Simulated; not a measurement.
# Sr2PdN2, HSE06: a self-consistent calculation at fixed positions

Program: an electronic-structure code (development build), plane waves with its own PAW datasets. The cell is a known structure type with other elements put in, then strained and with its atoms displaced. It was generated, and needn't be a real material.

## Input

Lengths are in Å, energies in eV and positions fractional. Keys for the starting density, mixing and convergence are left out.

```yaml
crystal:
  lattice:
    - [0.019287, 3.81526, 0.029101]
    - [3.883141, 0.019287, -0.052348]
    - [2.038997, 1.868474, -6.256284]
  atoms:
    - { symbol: Sr, position: [0.344299, 0.352148, 0.315656] }
    - { symbol: Sr, position: [0.661889, 0.649976, 0.678033] }
    - { symbol: Pd, position: [0.010193, 0.003936, 0.999081], spin: 1.0 }
    - { symbol: "N", position: [0.132188, 0.129409, 0.706964] }
    - { symbol: "N", position: [0.840671, 0.854616, 0.284737] }
kpoints:
  mp_grid: { grid: [5, 5, 3], shift: [0, 0, 0] }
magnetization:
  spin_polarized: true
scf:
  occupations: { method: fermi_dirac }
hamiltonian:
  pseudopotentials: { kind: paw }
  xc: hse06
basis:
  ecutwfc: 420
```

## Result

- Free energy: -14837.9588 eV per cell, -2967.5918 eV per atom (its zero depends on the PAW datasets)
- Energy extrapolated to zero smearing: -14837.9582 eV per cell
- Valence electrons: 48
- k-points at the start of the run: 38
- Spin: collinear
- Total spin moment of the cell: about 2.0 μB

Electrons near each atom are the smooth valence density's integral over a sphere (radii in Å: Sr 1.40, Pd 1.40, N 1.02). The spheres may overlap, only waves up to 11 Å⁻¹ are summed, and the values aren't ionic charges. The spin moments are the program's own, from other spheres that don't overlap.

| Atom | Electrons | Spin moment, μB |
|---|---|---|
| Sr 1 | 8.14 | 0.02 |
| Sr 2 | 8.13 | 0.02 |
| Pd 3 | 18.07 | 0.64 |
| N 4 | 4.90 | 0.37 |
| N 5 | 4.95 | 0.37 |

Long-wave Fourier components of the smooth valence density, as its integral over the cell times exp(-iG·r), in electrons:

| h k l | d, Å | Re | Im |
|---|---|---|---|
| 0 0 1 | 6.242 | 7.14 | -0.09 |
| 0 1 1 | 3.736 | 12.5 | 0.03 |
| 0 1 0 | 3.678 | 11.7 | -0.03 |
| 1 0 0 | 3.664 | 11.9 | -0.32 |
| 1 0 1 | 3.632 | 12.0 | -0.22 |
| 0 0 2 | 3.121 | -0.71 | -0.46 |
| 0 1 2 | 2.879 | 13.8 | -0.51 |
| 1 0 -1 | 2.834 | 13.5 | -1.49 |
| 0 1 -1 | 2.800 | 13.4 | -0.71 |
| 1 0 2 | 2.790 | 13.4 | -1.24 |
| 1 1 1 | 2.735 | 25.1 | 0.13 |
| 1 -1 0 | 2.707 | 25.0 | -0.29 |
| 1 1 2 | 2.513 | 4.48 | -1.15 |
| 1 -1 -1 | 2.511 | 4.43 | -0.34 |

This state isn't known to be the ground state.
